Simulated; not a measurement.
# V2O4, r2SCAN +U: a self-consistent calculation at fixed positions

Program: an electronic-structure code (development build), plane waves with its own PAW datasets. The cell is a known structure type with other elements put in, at an estimated volume. It was generated, and needn't be a real material.

## Input

Lengths are in Å, energies in eV and positions fractional. Keys for the starting density, mixing and convergence are left out.

```yaml
crystal:
  lattice:
    - [4.678703, 0.0, 0.0]
    - [0.0, 4.678703, 0.0]
    - [0.0, 0.0, 2.715738]
  symmetry: { detect: false, time_reversal: true }
  atoms:
    - { symbol: V, position: [0.0, 0.0, 0.0], spin: 2.0 }
    - { symbol: V, position: [0.5, 0.5, 0.5], spin: 2.0 }
    - { symbol: O, position: [0.3018, 0.3018, 0.0] }
    - { symbol: O, position: [0.1982, 0.8018, 0.5] }
    - { symbol: O, position: [0.6982, 0.6982, 0.0] }
    - { symbol: O, position: [0.8018, 0.1982, 0.5] }
kpoints:
  mp_grid: { grid: [4, 4, 7], shift: [0.0, 0.0, 0.0] }
magnetization:
  spin_polarized: true
scf:
  occupations: { method: cold, width: 0.0299 }
hamiltonian:
  pseudopotentials: { kind: paw }
  xc: r2scan
  hubbard:
    sites: [{ species: V, l: d, u: 5.43, j: 0.92 }]
    projectors: all-electron-ortho-atomic
basis:
  ecutwfc: 500
```

## Result

- Free energy: -8106.1480 eV per cell, -1351.0247 eV per atom (its zero depends on the PAW datasets)
- Energy extrapolated to zero smearing: -8106.1479 eV per cell
- Valence electrons: 50
- k-points at the start of the run: 58
- Spin: collinear
- Total spin moment of the cell: about 2.0 μB

Electrons near each atom are the smooth valence density's integral over a sphere (radii in Å: V 1.40, O 0.95). The spheres may overlap, only waves up to 11 Å⁻¹ are summed, and the values aren't ionic charges. The spin moments are the program's own, from other spheres that don't overlap.

| Atom | Electrons | Spin moment, μB |
|---|---|---|
| V 1 | 13.36 | 0.87 |
| V 2 | 13.36 | 0.87 |
| O 3 | 5.82 | -0.06 |
| O 4 | 5.82 | -0.06 |
| O 5 | 5.82 | -0.06 |
| O 6 | 5.82 | -0.06 |

Long-wave Fourier components of the smooth valence density, as its integral over the cell times exp(-iG·r), in electrons:

| h k l | d, Å | Re | Im |
|---|---|---|---|
| 1 1 0 | 3.308 | 19.1 | 0.00 |
| 1 -1 0 | 3.308 | 19.1 | 0.00 |
| 0 1 1 | 2.349 | 8.47 | 0.00 |
| 0 1 -1 | 2.349 | 8.47 | 0.00 |
| 1 0 1 | 2.349 | 8.47 | 0.00 |
| 1 0 -1 | 2.349 | 8.47 | 0.00 |
| 0 2 0 | 2.339 | 1.66 | 0.00 |
| 2 0 0 | 2.339 | 1.66 | 0.00 |
| 1 1 1 | 2.099 | -11.7 | 0.00 |
| 1 1 -1 | 2.099 | -11.7 | 0.00 |
| 1 -1 1 | 2.099 | 11.7 | 0.00 |
| 1 -1 -1 | 2.099 | 11.7 | 0.00 |
| 1 2 0 | 2.092 | 7.43 | 0.00 |
| 1 -2 0 | 2.092 | -7.43 | 0.00 |

This state isn't known to be the ground state.
